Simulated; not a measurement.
# Si6Os9Lu3Cl8Na4Mn2, BLYP: a self-consistent calculation at fixed positions

Program: an electronic-structure code (development build), plane waves with its own PAW datasets. The cell is a stack of two films. It was generated, and needn't be a real material.

## Input

Lengths are in Å, energies in eV and positions fractional. Keys for the starting density, mixing and convergence are left out.

```yaml
crystal:
  lattice:
    - [3.5781, -0.031064, -0.121979]
    - [-0.055557, 6.360835, 0.028356]
    - [-0.947231, 0.123122, 28.422995]
  atoms:
    - { symbol: Si, position: [0.972054, 0.886633, 0.146229] }
    - { symbol: Si, position: [0.940824, 0.371098, 0.293265] }
    - { symbol: Si, position: [0.945491, 0.888406, 0.437598] }
    - { symbol: Si, position: [0.90399, 0.877715, 0.037798] }
    - { symbol: Si, position: [0.925172, 0.435517, 0.192347] }
    - { symbol: Si, position: [0.912789, 0.926555, 0.343805] }
    - { symbol: Os, position: [0.454454, 0.655576, 0.015825] }
    - { symbol: Os, position: [0.444329, 0.179174, 0.157861] }
    - { symbol: Os, position: [0.387014, 0.62808, 0.319916] }
    - { symbol: Os, position: [0.377543, 0.161804, 0.01294] }
    - { symbol: Os, position: [0.399933, 0.627777, 0.162179] }
    - { symbol: Os, position: [0.405472, 0.192548, 0.322473] }
    - { symbol: Os, position: [0.369838, 0.882698, 0.089327] }
    - { symbol: Os, position: [0.43877, 0.44142, 0.242851] }
    - { symbol: Os, position: [0.454443, 0.915097, 0.40035] }
    - { symbol: Lu, position: [0.933325, 0.403775, 0.094001] }
    - { symbol: Lu, position: [0.927887, 0.902161, 0.243136] }
    - { symbol: Lu, position: [0.909033, 0.414526, 0.400909] }
    - { symbol: Cl, position: [0.160071, 0.079992, 0.779946] }
    - { symbol: Cl, position: [0.173641, 0.826949, 0.570644] }
    - { symbol: Cl, position: [0.139113, 0.602836, 0.816822] }
    - { symbol: Cl, position: [0.195134, 0.360482, 0.511641] }
    - { symbol: Na, position: [0.645101, 0.360901, 0.760054] }
    - { symbol: Na, position: [0.702554, 0.581714, 0.577616] }
    - { symbol: Na, position: [0.672616, 0.895514, 0.826754] }
    - { symbol: Na, position: [0.704668, 0.069146, 0.507853] }
    - { symbol: Mn, position: [0.167759, 0.960476, 0.664309] }
    - { symbol: Mn, position: [0.188244, 0.497879, 0.928172] }
    - { symbol: Cl, position: [0.665135, 0.186725, 0.651668] }
    - { symbol: Cl, position: [0.682033, 0.728158, 0.694109] }
    - { symbol: Cl, position: [0.681686, 0.747025, 0.955713] }
    - { symbol: Cl, position: [0.655335, 0.236807, 0.894178] }
kpoints:
  mp_grid: { grid: [5, 3, 1], shift: [0.0, 0.5, 0.0] }
magnetization:
  spin_polarized: false
scf:
  occupations: { method: gaussian, width: 0.2593 }
  lower_state_search: "off"
hamiltonian:
  pseudopotentials: { kind: paw }
  xc: blyp
basis:
  ecutwfc: 420
```

## Result

- Free energy: -173240.9960 eV per cell, -5413.7811 eV per atom (its zero depends on the PAW datasets)
- Energy extrapolated to zero smearing: -173240.4861 eV per cell
- Valence electrons: 365
- k-points at the start of the run: 8
- Spin: not polarised

Electrons near each atom are the smooth valence density's integral over a sphere (radii in Å: Si 1.40, Os 1.40, Lu 1.40, Cl 1.28, Na 1.40, Mn 1.40). The spheres may overlap, only waves up to 11 Å⁻¹ are summed, and the values aren't ionic charges.

| Atom | Electrons |
|---|---|
| Si 1 | 4.22 |
| Si 2 | 4.75 |
| Si 3 | 4.54 |
| Si 4 | 4.56 |
| Si 5 | 4.57 |
| Si 6 | 3.88 |
| Os 7 | 15.41 |
| Os 8 | 14.91 |
| Os 9 | 14.95 |
| Os 10 | 14.47 |
| Os 11 | 15.40 |
| Os 12 | 15.25 |
| Os 13 | 15.46 |
| Os 14 | 15.54 |
| Os 15 | 15.54 |
| Lu 16 | 22.93 |
| Lu 17 | 22.79 |
| Lu 18 | 22.71 |
| Cl 19 | 6.29 |
| Cl 20 | 6.28 |
| Cl 21 | 6.24 |
| Cl 22 | 6.24 |
| Na 23 | 8.30 |
| Na 24 | 8.45 |
| Na 25 | 8.44 |
| Na 26 | 8.42 |
| Mn 27 | 14.20 |
| Mn 28 | 13.98 |
| Cl 29 | 6.28 |
| Cl 30 | 6.21 |
| Cl 31 | 6.67 |
| Cl 32 | 6.15 |

Long-wave Fourier components of the smooth valence density, as its integral over the cell times exp(-iG·r), in electrons:

| h k l | d, Å | Re | Im |
|---|---|---|---|
| 0 0 1 | 28.373 | 28.8 | -85.6 |
| 0 0 2 | 14.187 | -13.6 | -11.9 |
| 0 0 3 | 9.458 | 23.0 | -20.9 |
| 0 0 4 | 7.093 | -16.0 | -8.63 |
| 0 1 0 | 6.360 | -12.0 | 2.43 |
| 0 1 1 | 6.216 | -23.8 | 20.8 |
| 0 1 -1 | 6.196 | -14.6 | -12.4 |
| 0 1 2 | 5.821 | -5.28 | -17.7 |
| 0 1 -2 | 5.786 | -21.5 | 11.2 |
| 0 0 5 | 5.675 | 10.8 | -0.95 |
| 0 1 3 | 5.297 | -13.8 | 6.09 |
| 0 1 -3 | 5.258 | 23.2 | 9.02 |
| 0 1 4 | 4.754 | 14.3 | 6.84 |
| 0 0 6 | 4.729 | -12.3 | -1.71 |

This state isn't known to be the ground state.
